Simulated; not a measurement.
# Be2O4H2, PBE: a self-consistent calculation at fixed positions

Program: an electronic-structure code (development build), plane waves with its own PAW datasets. The cell is a known structure type with other elements put in, at an estimated volume. It was generated, and needn't be a real material.

## Input

Lengths are in Å, energies in eV and positions fractional. Keys for the starting density, mixing and convergence are left out.

```yaml
crystal:
  lattice:
    - [-3.684449, 0.0, 0.0]
    - [0.0, 0.0, 2.913285]
    - [0.0, 5.902735, 1.456643]
  atoms:
    - { symbol: Be, position: [0.75, 0.19, 0.62] }
    - { symbol: Be, position: [0.25, 0.81, 0.38] }
    - { symbol: O, position: [0.75, 0.81, 0.38] }
    - { symbol: O, position: [0.25, 0.19, 0.62] }
    - { symbol: O, position: [0.75, 0.577, 0.846] }
    - { symbol: O, position: [0.25, 0.423, 0.154] }
    - { symbol: H, position: [0.0, 0.0, 0.0] }
    - { symbol: H, position: [0.5, 0.0, 0.0] }
kpoints:
  mp_grid: { grid: [5, 6, 3], shift: [0.0, 0.5, 0.0] }
magnetization:
  spin_polarized: false
scf:
  occupations: { method: fermi_dirac }
  lower_state_search: "off"
hamiltonian:
  pseudopotentials: { kind: paw }
  xc: pbe
basis:
  ecutwfc: 420
```

## Result

- Free energy: -2479.3538 eV per cell, -309.9192 eV per atom (its zero depends on the PAW datasets)
- Energy extrapolated to zero smearing: -2479.2592 eV per cell
- Valence electrons: 30
- k-points at the start of the run: 27
- Spin: not polarised

Electrons near each atom are the smooth valence density's integral over a sphere (radii in Å: Be 1.31, O 0.95, H 0.66). The spheres may overlap, only waves up to 11 Å⁻¹ are summed, and the values aren't ionic charges.

| Atom | Electrons |
|---|---|
| Be 1 | 2.35 |
| Be 2 | 2.35 |
| O 3 | 5.55 |
| O 4 | 5.55 |
| O 5 | 5.37 |
| O 6 | 5.37 |
| H 7 | 0.33 |
| H 8 | 0.33 |

Long-wave Fourier components of the smooth valence density, as its integral over the cell times exp(-iG·r), in electrons:

| h k l | d, Å | Re | Im |
|---|---|---|---|
| 0 0 1 | 5.903 | -2.21 | 0.00 |
| 1 0 1 | 3.126 | -1.77 | 0.00 |
| 1 0 -1 | 3.126 | 1.77 | 0.00 |
| 0 0 2 | 2.951 | -1.58 | 0.00 |
| 0 1 0 | 2.828 | -3.23 | 0.00 |
| 0 1 1 | 2.828 | -3.23 | 0.00 |
| 0 1 2 | 2.341 | -7.04 | 0.00 |
| 0 1 -1 | 2.341 | -7.04 | 0.00 |
| 1 0 2 | 2.304 | -13.3 | 0.00 |
| 1 0 -2 | 2.304 | 13.3 | 0.00 |
| 1 1 0 | 2.244 | -9.32 | 0.00 |
| 1 1 1 | 2.244 | 9.32 | 0.00 |
| 1 -1 0 | 2.244 | 9.32 | 0.00 |
| 1 -1 -1 | 2.244 | -9.32 | 0.00 |

This state isn't known to be the ground state.
